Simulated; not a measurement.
# Ga2Ge2Li2, r2SCAN: a self-consistent calculation at fixed positions

Program: an electronic-structure code (development build), plane waves with its own PAW datasets. The cell is a known structure type with other elements put in, at an estimated volume, with no exact symmetry. It was generated, and needn't be a real material.

## Input

Lengths are in Å, energies in eV and positions fractional. Keys for the starting density, mixing and convergence are left out.

```yaml
crystal:
  lattice:
    - [4.21845971, 0.00033945, -0.00388303]
    - [-2.10893523, 3.64534096, 0.00628033]
    - [-0.00630853, 0.00814076, 6.86464177]
  atoms:
    - { symbol: Ga, position: [0.343184, 0.670653, 0.061457] }
    - { symbol: Ga, position: [0.66697, 0.357488, 0.554226] }
    - { symbol: Ge, position: [0.32372, 0.678766, 0.441105] }
    - { symbol: Ge, position: [0.65387, 0.345221, 0.941682] }
    - { symbol: Li, position: [0.989495, 0.986647, 0.258628] }
    - { symbol: Li, position: [0.004307, 0.012942, 0.763589] }
kpoints:
  mp_grid: { grid: [5, 5, 3], shift: [0.5, 0.0, 0.0] }
magnetization:
  spin_polarized: false
scf:
  occupations: { method: cold, width: 0.0524 }
  lower_state_search: "off"
hamiltonian:
  pseudopotentials: { kind: paw }
  xc: r2scan
basis:
  ecutwfc: 500
```

## Result

- Free energy: -16598.4545 eV per cell, -2766.4091 eV per atom (its zero depends on the PAW datasets)
- Energy extrapolated to zero smearing: -16598.4545 eV per cell
- Valence electrons: 60
- k-points at the start of the run: 38
- Spin: not polarised

Electrons near each atom are the smooth valence density's integral over a sphere (radii in Å: Ga 1.40, Ge 1.40, Li 1.40). The spheres may overlap, only waves up to 11 Å⁻¹ are summed, and the values aren't ionic charges.

| Atom | Electrons |
|---|---|
| Ga 1 | 12.18 |
| Ga 2 | 12.17 |
| Ge 3 | 13.14 |
| Ge 4 | 13.11 |
| Li 5 | 2.66 |
| Li 6 | 2.63 |

Long-wave Fourier components of the smooth valence density, as the integral over the cell of the density times exp(-iG·r), in electrons:

| h k l | d, Å | Re | Im |
|---|---|---|---|
| 0 0 1 | 6.865 | -0.09 | -0.56 |
| 1 0 0 | 3.652 | -17.4 | -0.36 |
| 1 -1 0 | 3.651 | -14.8 | -1.96 |
| 0 1 0 | 3.646 | -17.7 | 1.81 |
| 0 0 2 | 3.432 | 26.1 | 1.67 |
| 1 -1 -1 | 3.227 | -10.7 | -1.68 |
| 1 0 -1 | 3.224 | 10.3 | 1.22 |
| 1 0 1 | 3.223 | -13.3 | 1.15 |
| 0 1 1 | 3.223 | 12.4 | -2.43 |
| 1 -1 1 | 3.220 | 13.8 | 1.22 |
| 0 1 -1 | 3.216 | -12.0 | -0.95 |
| 1 -1 -2 | 2.504 | -15.5 | -1.09 |
| 0 1 2 | 2.502 | -15.8 | 1.25 |
| 1 0 -2 | 2.501 | -16.2 | -0.16 |

This state isn't known to be the ground state.
